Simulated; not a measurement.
# F6TlCs3, PBE: a self-consistent calculation at fixed positions

Program: an electronic-structure code (development build), plane waves with its own PAW datasets. The cell is strained, with displaced atoms. It was generated, and needn't be a real material.

## Input

Lengths are in Å, energies in eV and positions fractional. Keys for the starting density, mixing and convergence are left out.

```yaml
crystal:
  lattice:
    - [0.140964, 6.612198, -0.172119]
    - [6.724938, 0.140964, -0.248489]
    - [3.609345, 3.498763, -4.875426]
  atoms:
    - { symbol: F, position: [0.989671, 0.287806, 0.994849] }
    - { symbol: F, position: [0.282383, 0.005302, 0.007711] }
    - { symbol: F, position: [0.005232, 0.721481, 0.989429] }
    - { symbol: F, position: [0.702554, 0.984618, 0.023863] }
    - { symbol: Tl, position: [0.011506, 0.005018, 0.004219] }
    - { symbol: F, position: [0.206046, 0.202142, 0.601212] }
    - { symbol: F, position: [0.802625, 0.783965, 0.410106] }
    - { symbol: Cs, position: [0.51793, 0.505372, 0.975984] }
    - { symbol: Cs, position: [0.743023, 0.232855, 0.504144] }
    - { symbol: Cs, position: [0.252423, 0.745581, 0.49952] }
kpoints:
  mp_grid: { grid: [4, 4, 4], shift: [0.5, 0.0, 0.0] }
magnetization:
  spin_polarized: false
scf:
  occupations: { method: cold, width: 0.0126 }
  lower_state_search: "off"
hamiltonian:
  pseudopotentials: { kind: paw }
  xc: pbe
basis:
  ecutwfc: 420
```

## Result

- Free energy: -33307.3839 eV per cell, -3330.7384 eV per atom (its zero depends on the PAW datasets)
- Energy extrapolated to zero smearing: -33307.3839 eV per cell
- Valence electrons: 82
- k-points at the start of the run: 32
- Spin: not polarised

Electrons near each atom are the smooth valence density's integral over a sphere (radii in Å: F 0.96, Tl 1.40, Cs 1.40). The spheres may overlap, only waves up to 11 Å⁻¹ are summed, and the values aren't ionic charges.

| Atom | Electrons |
|---|---|
| F 1 | 6.84 |
| F 2 | 6.88 |
| F 3 | 6.78 |
| F 4 | 6.78 |
| Tl 5 | 13.01 |
| F 6 | 6.81 |
| F 7 | 6.82 |
| Cs 8 | 6.70 |
| Cs 9 | 6.73 |
| Cs 10 | 6.75 |

Long-wave Fourier components of the smooth valence density, as its integral over the cell times exp(-iG·r), in electrons:

| h k l | d, Å | Re | Im |
|---|---|---|---|
| 0 1 1 | 5.639 | 18.7 | -2.26 |
| 1 0 1 | 5.515 | 18.8 | -0.39 |
| 1 0 0 | 5.261 | 17.7 | -0.10 |
| 0 1 0 | 5.261 | 18.4 | 0.61 |
| 1 1 1 | 4.800 | 11.2 | -2.23 |
| 0 0 1 | 4.651 | 19.1 | 0.43 |
| 1 -1 0 | 4.615 | 11.1 | -1.33 |
| 1 1 2 | 3.499 | 5.14 | 0.51 |
| 0 2 1 | 3.353 | 31.4 | 0.81 |
| 1 -1 -1 | 3.301 | 3.01 | -1.18 |
| 2 0 1 | 3.301 | 31.0 | -1.49 |
| 1 -1 1 | 3.251 | 3.77 | 0.20 |
| 1 1 0 | 3.202 | 2.29 | -1.06 |
| 1 2 2 | 2.967 | -4.79 | -1.92 |

This state isn't known to be the ground state.
